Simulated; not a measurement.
# Pd3Gd3Zn3, PBEsol: a self-consistent calculation at fixed positions

Program: an electronic-structure code (development build), plane waves with its own PAW datasets. The cell is a known structure type with other elements put in, then strained and with its atoms displaced. It was generated, and needn't be a real material.

## Input

Lengths are in Å, energies in eV and positions fractional. Keys for the starting density, mixing and convergence are left out.

```yaml
crystal:
  lattice:
    - [7.394615, -0.199653, -0.030311]
    - [-3.870213, 6.756878, 0.233439]
    - [-0.016329, 0.135787, 3.897868]
  atoms:
    - { symbol: Pd, position: [0.32468, 0.660872, 0.481315] }
    - { symbol: Pd, position: [0.67067, 0.329914, 0.523362] }
    - { symbol: Gd, position: [0.41382, 0.002328, 0.971517] }
    - { symbol: Gd, position: [0.614078, 0.603967, 0.01036] }
    - { symbol: Gd, position: [0.993646, 0.411445, 0.006262] }
    - { symbol: Pd, position: [0.999022, 0.998909, 0.019545] }
    - { symbol: Zn, position: [0.750447, 0.99782, 0.488844] }
    - { symbol: Zn, position: [0.246987, 0.241673, 0.487674] }
    - { symbol: Zn, position: [0.996789, 0.753847, 0.523504] }
kpoints:
  mp_grid: { grid: [3, 3, 5], shift: [0.5, 0.0, 0.0] }
magnetization:
  spin_polarized: false
scf:
  occupations: { method: fermi_dirac }
  lower_state_search: "off"
hamiltonian:
  pseudopotentials: { kind: paw }
  xc: pbesol
basis:
  ecutwfc: 420
```

## Result

- Free energy: -58231.2965 eV per cell, -6470.1441 eV per atom (its zero depends on the PAW datasets)
- Energy extrapolated to zero smearing: -58229.9854 eV per cell
- Valence electrons: 144
- k-points at the start of the run: 23
- Spin: not polarised

Electrons near each atom are the smooth valence density's integral over a sphere (radii in Å: Pd 1.40, Gd 1.40, Zn 1.40). The spheres may overlap, only waves up to 11 Å⁻¹ are summed, and the values aren't ionic charges.

| Atom | Electrons |
|---|---|
| Pd 1 | 17.26 |
| Pd 2 | 17.33 |
| Gd 3 | 15.85 |
| Gd 4 | 15.83 |
| Gd 5 | 15.87 |
| Pd 6 | 17.34 |
| Zn 7 | 11.19 |
| Zn 8 | 11.15 |
| Zn 9 | 11.20 |

Long-wave Fourier components of the smooth valence density, as its integral over the cell times exp(-iG·r), in electrons:

| h k l | d, Å | Re | Im |
|---|---|---|---|
| 0 1 0 | 6.638 | 1.51 | 0.82 |
| 1 -1 0 | 6.604 | -0.59 | -1.65 |
| 1 0 0 | 6.316 | 2.78 | 2.93 |
| 0 0 1 | 3.891 | -4.40 | -0.36 |
| 1 -2 0 | 3.888 | 17.8 | -7.90 |
| 1 1 0 | 3.711 | 12.5 | -5.70 |
| 2 -1 0 | 3.693 | 17.3 | 6.74 |
| 0 1 1 | 3.460 | 9.53 | 1.87 |
| 1 -1 -1 | 3.410 | 2.27 | 3.51 |
| 1 0 1 | 3.354 | 6.88 | 0.17 |
| 0 2 0 | 3.319 | 10.9 | -1.90 |
| 2 -2 0 | 3.302 | 14.7 | -1.82 |
| 1 -1 1 | 3.297 | 14.1 | -5.54 |
| 1 0 -1 | 3.273 | 9.67 | 4.29 |

This state isn't known to be the ground state.
